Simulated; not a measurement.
# Mo6N10, r2SCAN: a self-consistent calculation at fixed positions

Program: an electronic-structure code (development build), plane waves with its own PAW datasets. The cell is strained, with displaced atoms. It was generated, and needn't be a real material.

## Input

Lengths are in Å, energies in eV and positions fractional. Keys for the starting density, mixing and convergence are left out.

```yaml
crystal:
  lattice:
    - [2.860198, 0.033029, 0.031631]
    - [1.38928, -3.482657, 0.011344]
    - [-0.161325, -0.018455, -14.525827]
  atoms:
    - { symbol: Mo, position: [0.301241, 0.403232, 0.893478] }
    - { symbol: Mo, position: [0.702691, 0.593522, 0.399549] }
    - { symbol: Mo, position: [0.69551, 0.594257, 0.104335] }
    - { symbol: Mo, position: [0.299943, 0.411351, 0.6045] }
    - { symbol: Mo, position: [0.994664, 0.988307, 0.74882] }
    - { symbol: Mo, position: [0.983975, 0.027707, 0.25269] }
    - { symbol: "N", position: [0.098679, 0.800242, 0.49246] }
    - { symbol: "N", position: [0.896209, 0.196362, 0.991649] }
    - { symbol: "N", position: [0.901596, 0.202003, 0.507675] }
    - { symbol: "N", position: [0.098937, 0.807502, 0.006109] }
    - { symbol: "N", position: [0.575377, 0.850933, 0.853885] }
    - { symbol: "N", position: [0.43267, 0.14913, 0.356495] }
    - { symbol: "N", position: [0.428138, 0.151435, 0.145131] }
    - { symbol: "N", position: [0.580656, 0.855129, 0.644648] }
    - { symbol: "N", position: [0.310247, 0.409365, 0.750308] }
    - { symbol: "N", position: [0.712045, 0.585371, 0.250255] }
kpoints:
  mp_grid: { grid: [7, 5, 2], shift: [0.5, 0.0, 0.0] }
magnetization:
  spin_polarized: false
scf:
  occupations: { method: cold, width: 0.0241 }
  lower_state_search: "off"
hamiltonian:
  pseudopotentials: { kind: paw }
  xc: r2scan
basis:
  ecutwfc: 500
```

## Result

- Free energy: -33658.7970 eV per cell, -2103.6748 eV per atom (its zero depends on the PAW datasets)
- Energy extrapolated to zero smearing: -33658.7970 eV per cell
- Valence electrons: 134
- k-points at the start of the run: 36
- Spin: not polarised

Electrons near each atom are the smooth valence density's integral over a sphere (radii in Å: Mo 1.40, N 1.02). The spheres may overlap, only waves up to 11 Å⁻¹ are summed, and the values aren't ionic charges.

| Atom | Electrons |
|---|---|
| Mo 1 | 13.21 |
| Mo 2 | 13.24 |
| Mo 3 | 13.14 |
| Mo 4 | 13.22 |
| Mo 5 | 13.46 |
| Mo 6 | 13.42 |
| N 7 | 5.27 |
| N 8 | 5.29 |
| N 9 | 5.25 |
| N 10 | 5.29 |
| N 11 | 5.09 |
| N 12 | 5.09 |
| N 13 | 5.07 |
| N 14 | 5.10 |
| N 15 | 5.26 |
| N 16 | 5.22 |

Long-wave Fourier components of the smooth valence density, as its integral over the cell times exp(-iG·r), in electrons:

| h k l | d, Å | Re | Im |
|---|---|---|---|
| 0 0 1 | 14.523 | -0.70 | 0.53 |
| 0 0 2 | 7.262 | -7.22 | 0.30 |
| 0 0 3 | 4.841 | -0.43 | -0.44 |
| 0 0 4 | 3.631 | -4.20 | 0.15 |
| 0 1 0 | 3.498 | -4.63 | -1.03 |
| 0 1 1 | 3.403 | 5.02 | -0.22 |
| 0 1 -1 | 3.400 | -4.37 | -0.32 |
| 0 1 2 | 3.154 | -14.2 | 1.58 |
| 0 1 -2 | 3.149 | -15.0 | 0.83 |
| 0 0 5 | 2.905 | -0.40 | -1.23 |
| 0 1 3 | 2.838 | 12.1 | -0.02 |
| 0 1 -3 | 2.833 | -9.35 | -0.11 |
| 1 0 0 | 2.668 | 1.79 | 1.38 |
| 1 0 -1 | 2.635 | -17.1 | 0.13 |

This state isn't known to be the ground state.
